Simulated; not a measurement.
# Ce4P4, a composed functional: a self-consistent calculation at fixed positions

Program: an electronic-structure code (development build), plane waves with its own PAW datasets. The cell is strained, with displaced atoms. It was generated, and needn't be a real material.

## Input

Lengths are in Å, energies in eV and positions fractional. Keys for the starting density, mixing and convergence are left out.

```yaml
crystal:
  lattice:
    - [-2.958714, 2.981345, 5.743636]
    - [2.798348, -3.083648, 5.714604]
    - [2.858343, 3.012309, -0.065667]
  atoms:
    - { symbol: Ce, position: [0.002568, 0.993677, 0.011067] }
    - { symbol: Ce, position: [0.005452, 0.508722, 0.507849] }
    - { symbol: Ce, position: [0.499639, 0.00113, 0.479755] }
    - { symbol: Ce, position: [0.498476, 0.506711, 0.996611] }
    - { symbol: P, position: [0.244082, 0.241124, 0.001646] }
    - { symbol: P, position: [0.258762, 0.74282, 0.497051] }
    - { symbol: P, position: [0.742866, 0.251001, 0.494979] }
    - { symbol: P, position: [0.749976, 0.752309, 0.001718] }
kpoints:
  mp_grid: { grid: [3, 3, 4], shift: [0.5, 0.0, 0.0] }
magnetization:
  spin_polarized: false
scf:
  occupations: { method: fermi_dirac }
  lower_state_search: "off"
hamiltonian:
  pseudopotentials: { kind: paw }
  xc: { exchange: { pbe: 0.9, slater: 0.1 }, correlation: pbe }
basis:
  ecutwfc: 420
```

## Result

- Free energy: -29221.4665 eV per cell, -3652.6833 eV per atom (its zero depends on the PAW datasets)
- Energy extrapolated to zero smearing: -29221.1061 eV per cell
- Valence electrons: 68
- k-points at the start of the run: 19
- Spin: not polarised

Electrons near each atom are the smooth valence density's integral over a sphere (radii in Å: Ce 1.40, P 1.39). The spheres may overlap, only waves up to 11 Å⁻¹ are summed, and the values aren't ionic charges.

| Atom | Electrons |
|---|---|
| Ce 1 | 9.32 |
| Ce 2 | 9.31 |
| Ce 3 | 9.33 |
| Ce 4 | 9.32 |
| P 5 | 4.57 |
| P 6 | 4.63 |
| P 7 | 4.55 |
| P 8 | 4.61 |

Long-wave Fourier components of the smooth valence density, as the integral over the cell of the density times exp(-iG·r), in electrons:

| h k l | d, Å | Re | Im |
|---|---|---|---|
| 1 0 0 | 6.774 | -0.28 | -0.60 |
| 0 1 0 | 6.721 | 0.10 | 1.25 |
| 1 1 0 | 5.727 | 0.04 | 0.57 |
| 1 -1 0 | 4.175 | 0.00 | -0.09 |
| 0 0 1 | 4.145 | 0.05 | -1.12 |
| 0 1 -1 | 3.629 | 0.39 | 1.83 |
| 1 0 1 | 3.573 | 0.35 | 0.58 |
| 1 0 -1 | 3.500 | 0.27 | -0.44 |
| 2 1 0 | 3.483 | -0.69 | 0.84 |
| 1 2 0 | 3.461 | -0.51 | 0.01 |
| 0 1 1 | 3.436 | 0.28 | -1.31 |
| 1 1 -1 | 3.411 | 12.6 | -0.93 |
| 2 0 0 | 3.387 | 12.6 | -0.56 |
| 0 2 0 | 3.361 | 12.5 | -1.08 |

This state isn't known to be the ground state. Spin polarisation was switched off, and a magnetic state may lie much lower.
